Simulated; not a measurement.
# H2GeSr2Ga2, a composed functional: a self-consistent calculation at fixed positions

Program: an electronic-structure code (development build), plane waves with its own PAW datasets. The cell is a crystal's, with a point defect. It was generated, and needn't be a real material.

## Input

Lengths are in Å, energies in eV and positions fractional. Keys for the starting density, mixing and convergence are left out.

```yaml
crystal:
  lattice:
    - [2.137773, 3.63979, -5.127158]
    - [-2.150572, 3.690476, 0.031741]
    - [2.021645, 3.659335, 5.092333]
  atoms:
    - { symbol: H, position: [0.376672, 0.665662, 0.287647] }
    - { symbol: H, position: [0.877474, 0.674447, 0.786697] }
    - { symbol: Ge, position: [0.951267, 0.331154, 0.384418] }
    - { symbol: Sr, position: [0.999415, 0.994366, 0.007651] }
    - { symbol: Sr, position: [0.501273, 0.002834, 0.496362] }
    - { symbol: Ga, position: [0.050866, 0.675341, 0.608368] }
    - { symbol: Ga, position: [0.548703, 0.667767, 0.100372] }
kpoints:
  mp_grid: { grid: [3, 5, 3], shift: [0.5, 0.0, 0.5] }
magnetization:
  spin_polarized: false
scf:
  occupations: { method: fermi_dirac }
  lower_state_search: "off"
hamiltonian:
  pseudopotentials: { kind: paw }
  xc:
    exchange: { pbe: { weight: 1.0, kappa: 0.679, mu: 0.2252 } }
    correlation: lda
basis:
  ecutwfc: 420
```

## Result

- Free energy: -19179.1061 eV per cell, -2739.8723 eV per atom (its zero depends on the PAW datasets)
- Energy extrapolated to zero smearing: -19179.0811 eV per cell
- Valence electrons: 62
- k-points at the start of the run: 23
- Spin: not polarised

Electrons near each atom are the smooth valence density's integral over a sphere (radii in Å: H 0.66, Ge 1.40, Sr 1.40, Ga 1.40). The spheres may overlap, only waves up to 11 Å⁻¹ are summed, and the values aren't ionic charges.

| Atom | Electrons |
|---|---|
| H 1 | 0.70 |
| H 2 | 0.70 |
| Ge 3 | 13.08 |
| Sr 4 | 8.03 |
| Sr 5 | 8.03 |
| Ga 6 | 12.11 |
| Ga 7 | 11.95 |

Long-wave Fourier components of the smooth valence density, as its integral over the cell times exp(-iG·r), in electrons:

| h k l | d, Å | Re | Im |
|---|---|---|---|
| 1 0 0 | 5.973 | 12.0 | 3.66 |
| 0 0 1 | 5.873 | -8.99 | -8.46 |
| 1 0 -1 | 5.109 | -16.5 | -3.42 |
| 0 1 1 | 3.961 | -3.50 | 11.1 |
| 1 1 0 | 3.920 | -1.71 | -10.4 |
| 0 1 0 | 3.695 | -4.28 | 9.86 |
| 1 1 1 | 3.670 | -4.13 | -9.98 |
| 1 0 1 | 3.634 | -6.45 | 8.43 |
| 2 0 -1 | 3.106 | -9.59 | 1.44 |
| 1 0 -2 | 3.063 | 3.14 | -7.56 |
| 1 -1 -1 | 3.026 | 11.7 | 7.49 |
| 2 0 0 | 2.987 | 31.8 | -3.49 |
| 0 1 2 | 2.985 | 30.3 | 4.94 |
| 2 1 0 | 2.975 | 11.3 | 7.55 |

This state isn't known to be the ground state.
